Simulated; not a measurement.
# Bi2Br2S2, LDA with spin-orbit coupling: a self-consistent calculation at fixed positions

Program: an electronic-structure code (development build), plane waves with its own PAW datasets. The cell is a known structure type with other elements put in, at an estimated volume. It was generated, and needn't be a real material.

## Input

Lengths are in Å, energies in eV and positions fractional. Keys for the starting density, mixing and convergence are left out.

```yaml
crystal:
  lattice:
    - [6.335659, 0.0, 0.0]
    - [0.0, 4.342418, 0.0]
    - [-0.205833, 0.0, 8.865498]
  atoms:
    - { symbol: Bi, position: [0.049, 0.25, 0.202] }
    - { symbol: Bi, position: [0.951, 0.75, 0.798] }
    - { symbol: Br, position: [0.737, 0.25, 0.027] }
    - { symbol: Br, position: [0.263, 0.75, 0.973] }
    - { symbol: S, position: [0.351, 0.25, 0.364] }
    - { symbol: S, position: [0.649, 0.75, 0.636] }
kpoints:
  mp_grid: { grid: [3, 4, 2], shift: [0.0, 0.0, 0.5] }
magnetization:
  noncollinear: true
  spin_orbit: true
scf:
  occupations: { method: fermi_dirac, width: 0.0739 }
hamiltonian:
  pseudopotentials: { kind: paw_fr }
  xc: lda
basis:
  ecutwfc: 420
```

## Result

- Free energy: -31375.0175 eV per cell, -5229.1696 eV per atom (its zero depends on the PAW datasets)
- Energy extrapolated to zero smearing: -31374.9950 eV per cell
- Valence electrons: 56
- k-points at the start of the run: 9
- Spin: spinor wavefunctions, with every site's spin moment under 0.01 μB

Electrons near each atom are the smooth valence density's integral over a sphere (radii in Å: Bi 1.40, Br 1.40, S 1.32). The spheres may overlap, only waves up to 11 Å⁻¹ are summed, and the values aren't ionic charges.

| Atom | Electrons |
|---|---|
| Bi 1 | 12.89 |
| Bi 2 | 12.89 |
| Br 3 | 6.11 |
| Br 4 | 6.11 |
| S 5 | 5.07 |
| S 6 | 5.07 |

Long-wave Fourier components of the smooth valence density, as the integral over the cell of the density times exp(-iG·r), in electrons:

| h k l | d, Å | Re | Im |
|---|---|---|---|
| 0 0 1 | 8.866 | 13.3 | 0.00 |
| 1 0 0 | 6.334 | 16.9 | 0.00 |
| 1 0 -1 | 5.211 | 20.0 | 0.00 |
| 1 0 1 | 5.098 | -1.37 | 0.00 |
| 0 0 2 | 4.433 | -9.99 | 0.00 |
| 0 1 1 | 3.900 | -25.8 | 0.00 |
| 0 1 -1 | 3.900 | 25.8 | 0.00 |
| 1 0 -2 | 3.672 | -19.6 | 0.00 |
| 1 0 2 | 3.593 | -9.60 | 0.00 |
| 1 1 0 | 3.582 | -3.50 | 0.00 |
| 1 -1 0 | 3.582 | 3.50 | 0.00 |
| 1 1 -1 | 3.336 | 21.5 | 0.00 |
| 1 -1 -1 | 3.336 | -21.5 | 0.00 |
| 1 1 1 | 3.306 | -4.85 | 0.00 |

This state isn't known to be the ground state.
